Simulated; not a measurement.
# CuBr, B3LYP: a self-consistent calculation at fixed positions

Program: an electronic-structure code (development build), plane waves with its own PAW datasets. The cell is a known structure type with other elements put in, at an estimated volume. It was generated, and needn't be a real material.

## Input

Lengths are in Å, energies in eV and positions fractional. Keys for the starting density, mixing and convergence are left out.

```yaml
crystal:
  lattice:
    - [0.0, 2.6166, 2.6166]
    - [2.6166, 0.0, 2.6166]
    - [2.6166, 2.6166, 0.0]
  atoms:
    - { symbol: Cu, position: [0.0, 0.0, 0.0], spin: 1.0 }
    - { symbol: Br, position: [0.25, 0.25, 0.25] }
kpoints:
  mp_grid: { grid: [4, 4, 4], shift: [0, 0, 0] }
magnetization:
  spin_polarized: true
scf:
  occupations: { method: fermi_dirac }
hamiltonian:
  pseudopotentials: { kind: paw }
  xc: b3lyp
basis:
  ecutwfc: 420
```

## Result

The hybrid ran on the mesh above. Its free energy and density were then corrected to a 6×6×6 mesh, by adding the change that a BLYP run showed between the two meshes.

- Free energy: -9426.3206 eV per cell, -4713.1603 eV per atom (its zero depends on the PAW datasets)
- Valence electrons: 26
- k-points at the start of the run: 8
- Spin: collinear, with every site's spin moment under 0.01 μB

Electrons near each atom are the smooth valence density's integral over a sphere (radii in Å: Cu 1.40, Br 1.40). The spheres may overlap, only waves up to 11 Å⁻¹ are summed, and the values aren't ionic charges.

| Atom | Electrons |
|---|---|
| Cu 1 | 19.16 |
| Br 2 | 6.60 |

Long-wave Fourier components of the smooth valence density, as its integral over the cell times exp(-iG·r), in electrons:

| h k l | d, Å | Re | Im |
|---|---|---|---|
| 0 1 0 | 3.021 | 14.7 | -2.90 |
| 1 0 0 | 3.021 | 14.7 | -2.90 |
| 1 1 1 | 3.021 | 14.7 | 2.90 |
| 0 0 1 | 3.021 | 14.7 | -2.90 |
| 0 1 1 | 2.617 | 11.6 | 0.00 |
| 1 0 1 | 2.617 | 11.6 | 0.00 |
| 1 1 0 | 2.617 | 11.6 | 0.00 |
| 1 2 1 | 1.850 | 11.2 | 0.00 |
| 1 -1 0 | 1.850 | 11.2 | 0.00 |
| 2 1 1 | 1.850 | 11.2 | 0.00 |
| 0 1 -1 | 1.850 | 11.2 | 0.00 |
| 1 0 -1 | 1.850 | 11.2 | 0.00 |
| 1 1 2 | 1.850 | 11.2 | 0.00 |
| 0 2 1 | 1.578 | 9.18 | -0.04 |

This state isn't known to be the ground state.
